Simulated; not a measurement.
# Ir2Li2P2, a composed functional: a self-consistent calculation at fixed positions

Program: an electronic-structure code (development build), plane waves with its own PAW datasets. The cell is a known structure type with other elements put in, then strained and with its atoms displaced. It was generated, and needn't be a real material.

## Input

Lengths are in Å, energies in eV and positions fractional. Keys for the starting density, mixing and convergence are left out.

```yaml
crystal:
  lattice:
    - [3.845851, 0.007215, 0.001197]
    - [0.007215, 3.849124, -0.008463]
    - [0.001954, -0.013811, 6.284516]
  atoms:
    - { symbol: Ir, position: [0.995822, 0.038034, 0.992398], spin: 1.0 }
    - { symbol: Ir, position: [0.483423, 0.522789, 0.012421], spin: 1.0 }
    - { symbol: Li, position: [0.493235, 0.986374, 0.781523] }
    - { symbol: Li, position: [0.995462, 0.503024, 0.20915] }
    - { symbol: P, position: [0.476999, 0.989751, 0.245121] }
    - { symbol: P, position: [0.987073, 0.497185, 0.766828] }
kpoints:
  mp_grid: { grid: [3, 3, 2], shift: [0, 0, 0] }
magnetization:
  spin_polarized: true
scf:
  occupations: { method: fermi_dirac }
hamiltonian:
  pseudopotentials: { kind: paw }
  xc:
    exchange: pbe
    correlation: pbe
    exx: { coeff: 0.16, omega: 0.286 }
basis:
  ecutwfc: 420
```

## Result

The hybrid ran on the mesh above. Its free energy and density were then corrected to a 5×5×3 mesh, by adding the change that a PBE run showed between the two meshes.

- Free energy: -25795.7914 eV per cell, -4299.2986 eV per atom (its zero depends on the PAW datasets)
- Valence electrons: 50
- k-points at the start of the run: 10
- Spin: collinear, with every site's spin moment under 0.01 μB

Electrons near each atom are the smooth valence density's integral over a sphere (radii in Å: Ir 1.40, Li 1.40, P 1.39). The spheres may overlap, only waves up to 11 Å⁻¹ are summed, and the values aren't ionic charges.

| Atom | Electrons |
|---|---|
| Ir 1 | 16.52 |
| Ir 2 | 16.51 |
| Li 3 | 3.71 |
| Li 4 | 3.97 |
| P 5 | 4.78 |
| P 6 | 4.88 |

Long-wave Fourier components of the smooth valence density, as its integral over the cell times exp(-iG·r), in electrons:

| h k l | d, Å | Re | Im |
|---|---|---|---|
| 0 0 1 | 6.285 | 31.5 | -0.44 |
| 0 1 0 | 3.849 | -0.24 | -0.79 |
| 1 0 0 | 3.846 | 0.09 | -1.15 |
| 0 1 -1 | 3.289 | -0.70 | -2.05 |
| 1 0 1 | 3.281 | -0.09 | 0.80 |
| 1 0 -1 | 3.279 | 0.78 | -2.48 |
| 0 1 1 | 3.276 | -0.19 | 0.10 |
| 0 0 2 | 3.142 | 13.4 | -0.54 |
| 1 1 0 | 2.726 | 11.6 | -2.97 |
| 1 -1 0 | 2.716 | 11.1 | 4.39 |
| 1 1 -1 | 2.503 | 14.9 | -1.87 |
| 1 1 1 | 2.498 | 15.1 | -2.43 |
| 1 -1 1 | 2.496 | 14.5 | 3.87 |
| 1 -1 -1 | 2.490 | 14.7 | 4.36 |

This state isn't known to be the ground state.
